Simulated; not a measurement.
# Fe2I4, PBE: a self-consistent calculation at fixed positions

Program: an electronic-structure code (development build), plane waves with its own PAW datasets. The cell is a slab in vacuum. It was generated, and needn't be a real material.

## Input

Lengths are in Å, energies in eV and positions fractional. Keys for the starting density, mixing and convergence are left out.

```yaml
crystal:
  lattice:
    - [6.766244, 0.0, 0.0]
    - [0.009958, -3.846561, 0.0]
    - [0.0, 0.0, 17.152755]
  atoms:
    - { symbol: Fe, position: [0.990499, 0.375814, 0.169593] }
    - { symbol: Fe, position: [0.010962, 0.87289, 0.368994] }
    - { symbol: I, position: [0.236258, 0.383002, 0.029614] }
    - { symbol: I, position: [0.224602, 0.857832, 0.232307] }
    - { symbol: I, position: [0.746865, 0.883908, 0.099398] }
    - { symbol: I, position: [0.747414, 0.361514, 0.299703] }
kpoints:
  mp_grid: { grid: [3, 5, 1], shift: [0.0, 0.0, 0.0] }
magnetization:
  spin_polarized: false
scf:
  occupations: { method: fermi_dirac }
  lower_state_search: "off"
hamiltonian:
  pseudopotentials: { kind: paw }
  xc: pbe
basis:
  ecutwfc: 420
```

## Result

- Free energy: -39008.2511 eV per cell, -6501.3752 eV per atom (its zero depends on the PAW datasets)
- Energy extrapolated to zero smearing: -39008.0075 eV per cell
- Valence electrons: 100
- k-points at the start of the run: 8
- Spin: not polarised

Electrons near each atom are the smooth valence density's integral over a sphere (radii in Å: Fe 1.40, I 1.40). The spheres may overlap, only waves up to 11 Å⁻¹ are summed, and the values aren't ionic charges.

| Atom | Electrons |
|---|---|
| Fe 1 | 15.27 |
| Fe 2 | 15.00 |
| I 3 | 14.97 |
| I 4 | 15.05 |
| I 5 | 15.02 |
| I 6 | 15.02 |

Long-wave Fourier components of the smooth valence density, as its integral over the cell times exp(-iG·r), in electrons:

| h k l | d, Å | Re | Im |
|---|---|---|---|
| 0 0 1 | 17.153 | 23.7 | -70.7 |
| 0 0 2 | 8.576 | -17.7 | -12.7 |
| 1 0 0 | 6.766 | 32.7 | 0.14 |
| 1 0 1 | 6.294 | 4.15 | -33.2 |
| 1 0 -1 | 6.294 | -6.97 | 18.0 |
| 0 0 3 | 5.718 | 11.9 | -7.36 |
| 1 0 2 | 5.312 | -11.0 | -5.55 |
| 1 0 -2 | 5.312 | -8.17 | -8.23 |
| 1 0 3 | 4.367 | 6.75 | -7.73 |
| 1 0 -3 | 4.367 | -11.8 | 4.20 |
| 0 0 4 | 4.288 | -4.23 | -13.2 |
| 0 1 0 | 3.847 | -0.36 | 0.26 |
| 0 1 1 | 3.753 | -6.02 | -10.3 |
| 0 1 -1 | 3.753 | -11.2 | -5.74 |

This state isn't known to be the ground state.
